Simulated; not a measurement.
# RuRb2Cl6, PBE: a self-consistent calculation at fixed positions

Program: an electronic-structure code (development build), plane waves with its own PAW datasets. The cell is a known structure type with other elements put in, at an estimated volume. It was generated, and needn't be a real material.

## Input

Lengths are in Å, energies in eV and positions fractional. Keys for the starting density, mixing and convergence are left out.

```yaml
crystal:
  lattice:
    - [0.0, 4.958868, 4.958868]
    - [4.958868, 0.0, 4.958868]
    - [4.958868, 4.958868, 0.0]
  atoms:
    - { symbol: Ru, position: [0.0, 0.0, 0.0] }
    - { symbol: Rb, position: [0.25, 0.25, 0.25] }
    - { symbol: Rb, position: [0.75, 0.75, 0.75] }
    - { symbol: Cl, position: [0.76, 0.24, 0.24] }
    - { symbol: Cl, position: [0.24, 0.76, 0.24] }
    - { symbol: Cl, position: [0.24, 0.76, 0.76] }
    - { symbol: Cl, position: [0.76, 0.24, 0.76] }
    - { symbol: Cl, position: [0.24, 0.24, 0.76] }
    - { symbol: Cl, position: [0.76, 0.76, 0.24] }
kpoints:
  mp_grid: { grid: [3, 3, 3], shift: [0.0, 0.0, 0.0] }
magnetization:
  spin_polarized: false
scf:
  occupations: { method: fermi_dirac }
  lower_state_search: "off"
hamiltonian:
  pseudopotentials: { kind: paw }
  xc: pbe
basis:
  ecutwfc: 420
```

## Result

- Free energy: -18901.2943 eV per cell, -2100.1438 eV per atom (its zero depends on the PAW datasets)
- Energy extrapolated to zero smearing: -18901.1402 eV per cell
- Valence electrons: 76
- k-points at the start of the run: 4
- Spin: not polarised

Electrons near each atom are the smooth valence density's integral over a sphere (radii in Å: Ru 1.40, Rb 1.40, Cl 1.28). The spheres may overlap, only waves up to 11 Å⁻¹ are summed, and the values aren't ionic charges.

| Atom | Electrons |
|---|---|
| Ru 1 | 15.01 |
| Rb 2 | 7.44 |
| Rb 3 | 7.44 |
| Cl 4 | 6.20 |
| Cl 5 | 6.20 |
| Cl 6 | 6.20 |
| Cl 7 | 6.20 |
| Cl 8 | 6.20 |
| Cl 9 | 6.20 |

Long-wave Fourier components of the smooth valence density, as its integral over the cell times exp(-iG·r), in electrons:

| h k l | d, Å | Re | Im |
|---|---|---|---|
| 0 1 0 | 5.726 | 15.8 | 0.00 |
| 1 0 0 | 5.726 | 15.8 | 0.00 |
| 1 1 1 | 5.726 | 15.8 | 0.00 |
| 0 0 1 | 5.726 | 15.8 | 0.00 |
| 0 1 1 | 4.959 | 11.0 | 0.00 |
| 1 0 1 | 4.959 | 11.0 | 0.00 |
| 1 1 0 | 4.959 | 11.0 | 0.00 |
| 1 -1 0 | 3.506 | 12.2 | 0.00 |
| 1 2 1 | 3.506 | 12.2 | 0.00 |
| 2 1 1 | 3.506 | 12.2 | 0.00 |
| 0 1 -1 | 3.506 | 12.2 | 0.00 |
| 1 0 -1 | 3.506 | 12.2 | 0.00 |
| 1 1 2 | 3.506 | 12.2 | 0.00 |
| 0 2 1 | 2.990 | 9.04 | 0.00 |

This state isn't known to be the ground state.
